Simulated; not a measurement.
# CdSO3, r2SCAN: a self-consistent calculation at fixed positions

Program: an electronic-structure code (development build), plane waves with its own PAW datasets. The cell is a known structure type with other elements put in, then strained and with its atoms displaced. It was generated, and needn't be a real material.

## Input

Lengths are in Å, energies in eV and positions fractional. Keys for the starting density, mixing and convergence are left out.

```yaml
crystal:
  lattice:
    - [3.907226, -0.015207, 0.025206]
    - [-0.015207, 3.802349, 0.072715]
    - [0.025206, 0.072715, 3.805619]
  atoms:
    - { symbol: Cd, position: [0.996084, 0.993275, 0.002414] }
    - { symbol: S, position: [0.489891, 0.49752, 0.5151] }
    - { symbol: O, position: [0.0118, 0.001998, 0.50364] }
    - { symbol: O, position: [0.50085, 0.996334, 0.99332] }
    - { symbol: O, position: [0.989637, 0.492774, 0.002334] }
kpoints:
  mp_grid: { grid: [5, 5, 5], shift: [0.5, 0.5, 0.5] }
magnetization:
  spin_polarized: false
scf:
  occupations: { method: cold, width: 0.0172 }
  lower_state_search: "off"
hamiltonian:
  pseudopotentials: { kind: paw }
  xc: r2scan
basis:
  ecutwfc: 500
```

## Result

- Free energy: -10866.6422 eV per cell, -2173.3284 eV per atom (its zero depends on the PAW datasets)
- Energy extrapolated to zero smearing: -10866.6421 eV per cell
- Valence electrons: 44
- k-points at the start of the run: 63
- Spin: not polarised

Electrons near each atom are the smooth valence density's integral over a sphere (radii in Å: Cd 1.40, S 1.32, O 0.95). The spheres may overlap, only waves up to 11 Å⁻¹ are summed, and the values aren't ionic charges.

| Atom | Electrons |
|---|---|
| Cd 1 | 20.24 |
| S 2 | 4.60 |
| O 3 | 5.64 |
| O 4 | 5.58 |
| O 5 | 5.65 |

Long-wave Fourier components of the smooth valence density, as its integral over the cell times exp(-iG·r), in electrons:

| h k l | d, Å | Re | Im |
|---|---|---|---|
| 1 0 0 | 3.907 | 16.9 | 0.14 |
| 0 0 1 | 3.803 | 16.8 | 0.33 |
| 0 1 0 | 3.800 | 16.8 | 0.41 |
| 1 0 1 | 2.744 | 10.3 | 0.52 |
| 0 1 1 | 2.741 | 10.3 | 0.47 |
| 1 -1 0 | 2.735 | 10.3 | -0.35 |
| 1 1 0 | 2.713 | 10.2 | 0.10 |
| 1 0 -1 | 2.707 | 10.2 | 1.53 |
| 0 1 -1 | 2.638 | 9.88 | 0.54 |
| 1 1 1 | 2.248 | -0.95 | 0.41 |
| 1 -1 -1 | 2.240 | -0.93 | 0.07 |
| 1 -1 1 | 2.202 | -0.88 | -0.07 |
| 1 1 -1 | 2.171 | -0.82 | 0.53 |
| 2 0 0 | 1.953 | 18.3 | 0.44 |

This state isn't known to be the ground state.
